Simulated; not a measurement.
# Pt4In4F4, a composed functional: a self-consistent calculation at fixed positions

Program: an electronic-structure code (development build), plane waves with its own PAW datasets. The cell is a known structure type with other elements put in, then strained and with its atoms displaced. It was generated, and needn't be a real material.

## Input

Lengths are in Å, energies in eV and positions fractional. Keys for the starting density, mixing and convergence are left out.

```yaml
crystal:
  lattice:
    - [6.827154, -0.250371, -0.047597]
    - [-0.15036, 4.021352, -0.007833]
    - [-0.054632, -0.014972, 7.916051]
  atoms:
    - { symbol: Pt, position: [0.267055, 0.251778, 0.377511] }
    - { symbol: Pt, position: [0.233085, 0.745839, 0.869207] }
    - { symbol: Pt, position: [0.775814, 0.245027, 0.126937] }
    - { symbol: Pt, position: [0.728886, 0.757115, 0.62556] }
    - { symbol: In, position: [0.152195, 0.24125, 0.071051] }
    - { symbol: In, position: [0.350518, 0.742519, 0.564041] }
    - { symbol: In, position: [0.657158, 0.248149, 0.435751] }
    - { symbol: In, position: [0.852117, 0.727532, 0.937077] }
    - { symbol: F, position: [0.031421, 0.243329, 0.664934] }
    - { symbol: F, position: [0.481218, 0.756528, 0.179868] }
    - { symbol: F, position: [0.532517, 0.240978, 0.822187] }
    - { symbol: F, position: [0.975357, 0.744434, 0.320616] }
kpoints:
  mp_grid: { grid: [3, 5, 3], shift: [0.5, 0.5, 0.5] }
magnetization:
  spin_polarized: false
scf:
  occupations: { method: fermi_dirac }
  lower_state_search: "off"
hamiltonian:
  pseudopotentials: { kind: paw }
  xc: { exchange: { slater: 0.16, rpw86: 0.84 }, correlation: lyp }
basis:
  ecutwfc: 420
```

## Result

- Free energy: -75715.9834 eV per cell, -6309.6653 eV per atom (its zero depends on the PAW datasets)
- Energy extrapolated to zero smearing: -75715.9217 eV per cell
- Valence electrons: 152
- k-points at the start of the run: 23
- Spin: not polarised

Electrons near each atom are the smooth valence density's integral over a sphere (radii in Å: Pt 1.40, In 1.40, F 0.96). The spheres may overlap, only waves up to 11 Å⁻¹ are summed, and the values aren't ionic charges.

| Atom | Electrons |
|---|---|
| Pt 1 | 16.97 |
| Pt 2 | 16.90 |
| Pt 3 | 16.96 |
| Pt 4 | 16.96 |
| In 5 | 11.64 |
| In 6 | 11.69 |
| In 7 | 11.64 |
| In 8 | 11.66 |
| F 9 | 6.57 |
| F 10 | 6.57 |
| F 11 | 6.57 |
| F 12 | 6.58 |

Long-wave Fourier components of the smooth valence density, as its integral over the cell times exp(-iG·r), in electrons:

| h k l | d, Å | Re | Im |
|---|---|---|---|
| 0 0 1 | 7.915 | -1.40 | -0.38 |
| 1 0 0 | 6.812 | 0.81 | 0.25 |
| 1 0 -1 | 5.200 | 15.4 | 2.04 |
| 1 0 1 | 5.128 | 16.3 | -0.74 |
| 0 1 0 | 4.013 | 0.00 | -0.09 |
| 0 0 2 | 3.958 | 9.59 | -1.16 |
| 0 1 -1 | 3.586 | 27.7 | 0.85 |
| 1 -1 0 | 3.575 | -0.86 | 1.65 |
| 0 1 1 | 3.573 | -28.5 | 0.06 |
| 1 0 -2 | 3.443 | -24.5 | 1.33 |
| 2 0 0 | 3.406 | -35.3 | -0.29 |
| 1 0 2 | 3.401 | 25.4 | -0.49 |
| 1 1 0 | 3.351 | -0.77 | -0.80 |
| 1 -1 -1 | 3.262 | -11.6 | -1.37 |

This state isn't known to be the ground state.
